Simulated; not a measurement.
# V2F4, a composed functional: a self-consistent calculation at fixed positions

Program: an electronic-structure code (development build), plane waves with its own PAW datasets. The cell is a known structure type with other elements put in, at an estimated volume. It was generated, and needn't be a real material.

## Input

Lengths are in Å, energies in eV and positions fractional. Keys for the starting density, mixing and convergence are left out.

```yaml
crystal:
  lattice:
    - [4.781232, 0.0, 0.0]
    - [0.0, 4.781232, 0.0]
    - [0.0, 0.0, 3.170967]
  atoms:
    - { symbol: V, position: [0.0, 0.0, 0.0], spin: 2.0 }
    - { symbol: V, position: [0.5, 0.5, 0.5], spin: 2.0 }
    - { symbol: F, position: [0.3012, 0.3012, 0.0] }
    - { symbol: F, position: [0.1988, 0.8012, 0.5] }
    - { symbol: F, position: [0.6988, 0.6988, 0.0] }
    - { symbol: F, position: [0.8012, 0.1988, 0.5] }
kpoints:
  mp_grid: { grid: [2, 2, 3], shift: [0, 0, 0] }
magnetization:
  spin_polarized: true
scf:
  occupations: { method: methfessel_paxton, width: 0.0573 }
  lower_state_search: full
hamiltonian:
  pseudopotentials: { kind: paw }
  xc:
    exchange: hjs_pbesol
    correlation: pbesol
    exx: { coeff: 0.24, omega: 0.212 }
basis:
  ecutwfc: 420
```

## Result

The hybrid ran on the mesh above. Its free energy and density were then corrected to a 4×4×6 mesh, by adding the change that a PBEsol run showed between the two meshes.

- Free energy: -9000.3558 eV per cell, -1500.0593 eV per atom (its zero depends on the PAW datasets)
- Valence electrons: 54
- Spin: collinear
- Total spin moment of the cell: about 0.0 μB

Electrons near each atom are the smooth valence density's integral over a sphere (radii in Å: V 1.40, F 0.96). The spheres may overlap, only waves up to 11 Å⁻¹ are summed, and the values aren't ionic charges. The spin moments are the program's own, from other spheres that don't overlap.

| Atom | Electrons | Spin moment, μB |
|---|---|---|
| V 1 | 12.35 | -2.23 |
| V 2 | 12.35 | 2.23 |
| F 3 | 6.79 | 0.01 |
| F 4 | 6.79 | -0.01 |
| F 5 | 6.79 | 0.01 |
| F 6 | 6.79 | -0.01 |

Long-wave Fourier components of the smooth valence density, as its integral over the cell times exp(-iG·r), in electrons:

| h k l | d, Å | Re | Im |
|---|---|---|---|
| 1 1 0 | 3.381 | 20.3 | 0.00 |
| 1 -1 0 | 3.381 | 20.3 | 0.00 |
| 0 1 1 | 2.643 | 8.89 | 0.00 |
| 0 1 -1 | 2.643 | 8.89 | 0.00 |
| 1 0 1 | 2.643 | 8.89 | 0.00 |
| 1 0 -1 | 2.643 | 8.89 | 0.00 |
| 0 2 0 | 2.391 | -1.02 | 0.00 |
| 2 0 0 | 2.391 | -1.02 | 0.00 |
| 1 1 1 | 2.313 | -16.6 | 0.00 |
| 1 1 -1 | 2.313 | -16.6 | 0.00 |
| 1 -1 1 | 2.313 | 16.6 | 0.00 |
| 1 -1 -1 | 2.313 | 16.6 | 0.00 |
| 1 2 0 | 2.138 | 9.76 | 0.00 |
| 1 -2 0 | 2.138 | -9.76 | 0.00 |

This state isn't known to be the ground state.
